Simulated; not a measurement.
# Y4Cd4, r2SCAN: a self-consistent calculation at fixed positions

Program: an electronic-structure code (development build), plane waves with its own PAW datasets. The cell is strained, with displaced atoms. It was generated, and needn't be a real material.

## Input

Lengths are in Å, energies in eV and positions fractional. Keys for the starting density, mixing and convergence are left out.

```yaml
crystal:
  lattice:
    - [3.657573, -0.061836, -3.586329]
    - [-0.093536, 7.139063, 0.030135]
    - [3.700316, -0.031701, 3.629072]
  atoms:
    - { symbol: "Y", position: [0.96888, 0.25203, 0.472468] }
    - { symbol: "Y", position: [0.991415, 0.770138, 0.43124] }
    - { symbol: "Y", position: [0.506968, 0.266337, 0.987893] }
    - { symbol: "Y", position: [0.537479, 0.688464, 0.040736] }
    - { symbol: Cd, position: [0.000941, 0.946857, 0.956041] }
    - { symbol: Cd, position: [0.988461, 0.502268, 0.993578] }
    - { symbol: Cd, position: [0.452975, 0.977701, 0.400925] }
    - { symbol: Cd, position: [0.53677, 0.509504, 0.532166] }
kpoints:
  mp_grid: { grid: [4, 3, 4], shift: [0.5, 0.0, 0.0] }
magnetization:
  spin_polarized: false
scf:
  occupations: { method: fermi_dirac }
  lower_state_search: "off"
hamiltonian:
  pseudopotentials: { kind: paw }
  xc: r2scan
basis:
  ecutwfc: 500
```

## Result

- Free energy: -48511.9124 eV per cell, -6063.9891 eV per atom (its zero depends on the PAW datasets)
- Energy extrapolated to zero smearing: -48511.8242 eV per cell
- Valence electrons: 124
- k-points at the start of the run: 24
- Spin: not polarised

Electrons near each atom are the smooth valence density's integral over a sphere (radii in Å: Y 1.40, Cd 1.40). The spheres may overlap, only waves up to 11 Å⁻¹ are summed, and the values aren't ionic charges.

| Atom | Electrons |
|---|---|
| Y 1 | 8.82 |
| Y 2 | 9.01 |
| Y 3 | 8.90 |
| Y 4 | 9.09 |
| Cd 5 | 18.93 |
| Cd 6 | 19.06 |
| Cd 7 | 18.98 |
| Cd 8 | 19.04 |

Long-wave Fourier components of the smooth valence density, as the integral over the cell of the density times exp(-iG·r), in electrons:

| h k l | d, Å | Re | Im |
|---|---|---|---|
| 0 1 0 | 7.137 | -4.61 | 9.33 |
| 0 0 1 | 5.182 | 3.53 | -7.54 |
| 1 0 0 | 5.120 | 1.20 | 4.37 |
| 0 1 -1 | 4.217 | -6.52 | 11.3 |
| 1 -1 0 | 4.209 | 3.61 | -13.4 |
| 0 1 1 | 4.169 | 0.90 | -6.28 |
| 1 1 0 | 4.114 | 3.92 | -7.03 |
| 1 0 1 | 3.678 | 29.1 | 9.02 |
| 1 0 -1 | 3.607 | 34.2 | -6.15 |
| 0 2 0 | 3.569 | 33.2 | 9.89 |
| 1 -1 1 | 3.304 | 0.97 | 10.0 |
| 1 1 1 | 3.235 | -8.15 | 25.7 |
| 1 -1 -1 | 3.231 | -0.55 | -16.1 |
| 1 1 -1 | 3.208 | 0.48 | 0.06 |

This state isn't known to be the ground state.
